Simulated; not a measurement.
# Ni4O12B4, PBE +U: a self-consistent calculation at fixed positions

Program: an electronic-structure code (development build), plane waves with its own PAW datasets. The cell is a known structure type with other elements put in, at an estimated volume. It was generated, and needn't be a real material.

## Input

Lengths are in Å, energies in eV and positions fractional. Keys for the starting density, mixing and convergence are left out.

```yaml
crystal:
  lattice:
    - [0.0, 7.87976607, 0.0]
    - [-2.27469478, 1.31329502, 4.71884042]
    - [2.27469478, 1.31329502, 4.71884042]
  atoms:
    - { symbol: Ni, position: [0.0, 0.0, 0.0] }
    - { symbol: Ni, position: [0.5, 0.5, 0.5] }
    - { symbol: Ni, position: [0.25, 0.25, 0.25] }
    - { symbol: Ni, position: [0.75, 0.75, 0.75] }
    - { symbol: O, position: [0.225, 0.025, 0.725] }
    - { symbol: O, position: [0.725, 0.525, 0.225] }
    - { symbol: O, position: [0.375, 0.575, 0.175] }
    - { symbol: O, position: [0.875, 0.075, 0.675] }
    - { symbol: O, position: [0.025, 0.525, 0.225] }
    - { symbol: O, position: [0.525, 0.025, 0.725] }
    - { symbol: O, position: [0.275, 0.475, 0.775] }
    - { symbol: O, position: [0.775, 0.975, 0.275] }
    - { symbol: O, position: [0.125, 0.925, 0.325] }
    - { symbol: O, position: [0.625, 0.425, 0.825] }
    - { symbol: O, position: [0.475, 0.975, 0.275] }
    - { symbol: O, position: [0.975, 0.475, 0.775] }
    - { symbol: B, position: [0.375, 0.875, 0.875] }
    - { symbol: B, position: [0.875, 0.375, 0.375] }
    - { symbol: B, position: [0.125, 0.625, 0.625] }
    - { symbol: B, position: [0.625, 0.125, 0.125] }
kpoints:
  mp_grid: { grid: [3, 5, 5], shift: [0.0, 0.0, 0.0] }
magnetization:
  spin_polarized: true
scf:
  occupations: { method: fermi_dirac }
hamiltonian:
  pseudopotentials: { kind: paw }
  xc: pbe
  hubbard:
    projectors: all-electron-ortho-atomic
    sites: [{ species: Ni, l: d, u_eff: 5.74 }]
basis:
  ecutwfc: 420
```

## Result

- Free energy: -30784.0527 eV per cell, -1539.2026 eV per atom (its zero depends on the PAW datasets)
- Energy extrapolated to zero smearing: -30783.9321 eV per cell
- Valence electrons: 156
- k-points at the start of the run: 24
- Spin: collinear
- Total spin moment of the cell: about 4.2 μB

Electrons near each atom are the smooth valence density's integral over a sphere (radii in Å: Ni 1.38, O 0.95, B 1.15). The spheres may overlap, only waves up to 11 Å⁻¹ are summed, and the values aren't ionic charges. The spin moments are the program's own, from other spheres that don't overlap.

| Atom | Electrons | Spin moment, μB |
|---|---|---|
| Ni 1 | 17.97 | 1.42 |
| Ni 2 | 17.97 | 1.42 |
| Ni 3 | 17.97 | 1.42 |
| Ni 4 | 17.97 | 1.42 |
| O 5 | 5.87 | -0.10 |
| O 6 | 5.87 | -0.10 |
| O 7 | 5.87 | -0.10 |
| O 8 | 5.87 | -0.10 |
| O 9 | 5.87 | -0.10 |
| O 10 | 5.87 | -0.10 |
| O 11 | 5.87 | -0.10 |
| O 12 | 5.87 | -0.10 |
| O 13 | 5.87 | -0.10 |
| O 14 | 5.87 | -0.10 |
| O 15 | 5.87 | -0.10 |
| O 16 | 5.87 | -0.10 |
| B 17 | 5.53 | 0.01 |
| B 18 | 5.53 | 0.01 |
| B 19 | 5.53 | 0.01 |
| B 20 | 5.53 | 0.01 |

Long-wave Fourier components of the smooth valence density, as its integral over the cell times exp(-iG·r), in electrons:

| h k l | d, Å | Re | Im |
|---|---|---|---|
| 1 0 -1 | 3.442 | 43.6 | 0.00 |
| 1 -1 0 | 3.442 | 43.6 | 0.00 |
| 2 1 1 | 3.442 | 43.6 | 0.00 |
| 1 1 2 | 2.633 | 60.1 | 0.00 |
| 1 2 1 | 2.633 | 60.1 | 0.00 |
| 2 -1 -1 | 2.633 | 60.1 | 0.00 |
| 0 2 2 | 2.359 | -0.31 | 0.00 |
| 0 1 -1 | 2.275 | 28.3 | 0.00 |
| 3 0 1 | 2.275 | 28.3 | 0.00 |
| 3 1 0 | 2.275 | 28.3 | 0.00 |
| 0 0 2 | 2.049 | -31.2 | 0.00 |
| 0 2 0 | 2.049 | 31.2 | 0.00 |
| 3 1 2 | 2.049 | 31.2 | 0.00 |
| 3 2 1 | 2.049 | -31.2 | 0.00 |

This state isn't known to be the ground state.
